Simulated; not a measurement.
# GdO3Co, a composed functional: a self-consistent calculation at fixed positions

Program: an electronic-structure code (development build), plane waves with its own PAW datasets. The cell is a known structure type with other elements put in, at an estimated volume. It was generated, and needn't be a real material.

## Input

Lengths are in Å, energies in eV and positions fractional. Keys for the starting density, mixing and convergence are left out.

```yaml
crystal:
  lattice:
    - [3.759367, 0.0, 0.0]
    - [0.0, 3.759367, 0.0]
    - [0.0, 0.0, 3.759367]
  atoms:
    - { symbol: Gd, position: [0.0, 0.0, 0.0], spin: 7.0 }
    - { symbol: O, position: [0.5, 0.5, 0.0] }
    - { symbol: O, position: [0.0, 0.5, 0.5] }
    - { symbol: O, position: [0.5, 0.0, 0.5] }
    - { symbol: Co, position: [0.5, 0.5, 0.5], spin: 3.0 }
kpoints:
  mp_grid: { grid: [5, 5, 5], shift: [0, 0, 0] }
magnetization:
  spin_polarized: true
scf:
  occupations: { method: fermi_dirac }
hamiltonian:
  pseudopotentials: { kind: paw }
  xc:
    exchange: pbe
    correlation: pbe
    exx: { coeff: 0.482, omega: 0.198 }
basis:
  ecutwfc: 420
```

## Result

- Free energy: -16166.5457 eV per cell, -3233.3091 eV per atom (its zero depends on the PAW datasets)
- Energy extrapolated to zero smearing: -16166.5457 eV per cell
- Valence electrons: 53
- k-points at the start of the run: 10
- Spin: collinear
- Total spin moment of the cell: about 7.0 μB

Electrons near each atom are the smooth valence density's integral over a sphere (radii in Å: Gd 1.40, O 0.95, Co 1.39). The spheres may overlap, only waves up to 11 Å⁻¹ are summed, and the values aren't ionic charges. The spin moments are the program's own, from other spheres that don't overlap.

| Atom | Electrons | Spin moment, μB |
|---|---|---|
| Gd 1 | 15.38 | 6.98 |
| O 2 | 5.82 | -0.01 |
| O 3 | 5.82 | -0.01 |
| O 4 | 5.82 | -0.01 |
| Co 5 | 18.14 | 0.00 |

Long-wave Fourier components of the smooth valence density, as the integral over the cell of the density times exp(-iG·r), in electrons:

| h k l | d, Å | Re | Im |
|---|---|---|---|
| 0 0 1 | 3.759 | -6.55 | 0.00 |
| 0 1 0 | 3.759 | -6.55 | 0.00 |
| 1 0 0 | 3.759 | -6.55 | 0.00 |
| 0 1 1 | 2.658 | 16.6 | 0.00 |
| 0 1 -1 | 2.658 | 16.6 | 0.00 |
| 1 0 1 | 2.658 | 16.6 | 0.00 |
| 1 0 -1 | 2.658 | 16.6 | 0.00 |
| 1 1 0 | 2.658 | 16.6 | 0.00 |
| 1 -1 0 | 2.658 | 16.6 | 0.00 |
| 1 1 1 | 2.171 | 7.41 | 0.00 |
| 1 1 -1 | 2.171 | 7.41 | 0.00 |
| 1 -1 1 | 2.171 | 7.41 | 0.00 |
| 1 -1 -1 | 2.171 | 7.41 | 0.00 |
| 0 0 2 | 1.880 | 23.1 | 0.00 |

A later search on this cell and these settings reached a lower state, so the state above isn't the ground state. A hybrid can settle in a wrong state on a partly filled d or f shell, so these values are doubtful.
